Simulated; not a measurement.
# Zn2Pd6O8, r2SCAN: a self-consistent calculation at fixed positions

Program: an electronic-structure code (development build), plane waves with its own PAW datasets. The cell is a known structure type with other elements put in, at an estimated volume. It was generated, and needn't be a real material.

## Input

Lengths are in Å, energies in eV and positions fractional. Keys for the starting density, mixing and convergence are left out.

```yaml
crystal:
  lattice:
    - [5.61245, 0.0, 0.0]
    - [0.0, 5.61245, 0.0]
    - [0.0, 0.0, 5.61245]
  atoms:
    - { symbol: Zn, position: [0.0, 0.0, 0.0] }
    - { symbol: Zn, position: [0.5, 0.5, 0.5] }
    - { symbol: Pd, position: [0.25, 0.0, 0.5] }
    - { symbol: Pd, position: [0.5, 0.75, 0.0] }
    - { symbol: Pd, position: [0.75, 0.0, 0.5] }
    - { symbol: Pd, position: [0.5, 0.25, 0.0] }
    - { symbol: Pd, position: [0.0, 0.5, 0.75] }
    - { symbol: Pd, position: [0.0, 0.5, 0.25] }
    - { symbol: O, position: [0.25, 0.25, 0.25] }
    - { symbol: O, position: [0.25, 0.75, 0.75] }
    - { symbol: O, position: [0.75, 0.75, 0.25] }
    - { symbol: O, position: [0.75, 0.25, 0.75] }
    - { symbol: O, position: [0.75, 0.75, 0.75] }
    - { symbol: O, position: [0.75, 0.25, 0.25] }
    - { symbol: O, position: [0.25, 0.25, 0.75] }
    - { symbol: O, position: [0.25, 0.75, 0.25] }
kpoints:
  mp_grid: { grid: [3, 3, 3], shift: [0.0, 0.0, 0.0] }
magnetization:
  spin_polarized: false
scf:
  occupations: { method: fermi_dirac }
  lower_state_search: "off"
hamiltonian:
  pseudopotentials: { kind: paw }
  xc: r2scan
basis:
  ecutwfc: 500
```

## Result

- Free energy: -53104.5012 eV per cell, -3319.0313 eV per atom (its zero depends on the PAW datasets)
- Energy extrapolated to zero smearing: -53104.4493 eV per cell
- Valence electrons: 180
- k-points at the start of the run: 4
- Spin: not polarised

Electrons near each atom are the smooth valence density's integral over a sphere (radii in Å: Zn 1.40, Pd 1.40, O 0.95). The spheres may overlap, only waves up to 11 Å⁻¹ are summed, and the values aren't ionic charges.

| Atom | Electrons |
|---|---|
| Zn 1 | 10.80 |
| Zn 2 | 10.80 |
| Pd 3 | 17.86 |
| Pd 4 | 17.86 |
| Pd 5 | 17.86 |
| Pd 6 | 17.86 |
| Pd 7 | 17.86 |
| Pd 8 | 17.86 |
| O 9 | 5.74 |
| O 10 | 5.74 |
| O 11 | 5.74 |
| O 12 | 5.74 |
| O 13 | 5.74 |
| O 14 | 5.74 |
| O 15 | 5.74 |
| O 16 | 5.74 |

Long-wave Fourier components of the smooth valence density, as its integral over the cell times exp(-iG·r), in electrons:

| h k l | d, Å | Re | Im |
|---|---|---|---|
| 0 1 1 | 3.969 | -8.69 | 0.00 |
| 0 1 -1 | 3.969 | -8.69 | 0.00 |
| 1 0 1 | 3.969 | -8.69 | 0.00 |
| 1 0 -1 | 3.969 | -8.69 | 0.00 |
| 1 1 0 | 3.969 | -8.69 | 0.00 |
| 1 -1 0 | 3.969 | -8.69 | 0.00 |
| 0 0 2 | 2.806 | 4.73 | 0.00 |
| 0 2 0 | 2.806 | 4.73 | 0.00 |
| 2 0 0 | 2.806 | 4.73 | 0.00 |
| 0 1 2 | 2.510 | 39.4 | 0.00 |
| 0 1 -2 | 2.510 | 39.4 | 0.00 |
| 0 2 1 | 2.510 | -39.4 | 0.00 |
| 0 2 -1 | 2.510 | -39.4 | 0.00 |
| 1 0 2 | 2.510 | -39.4 | 0.00 |

This state isn't known to be the ground state.
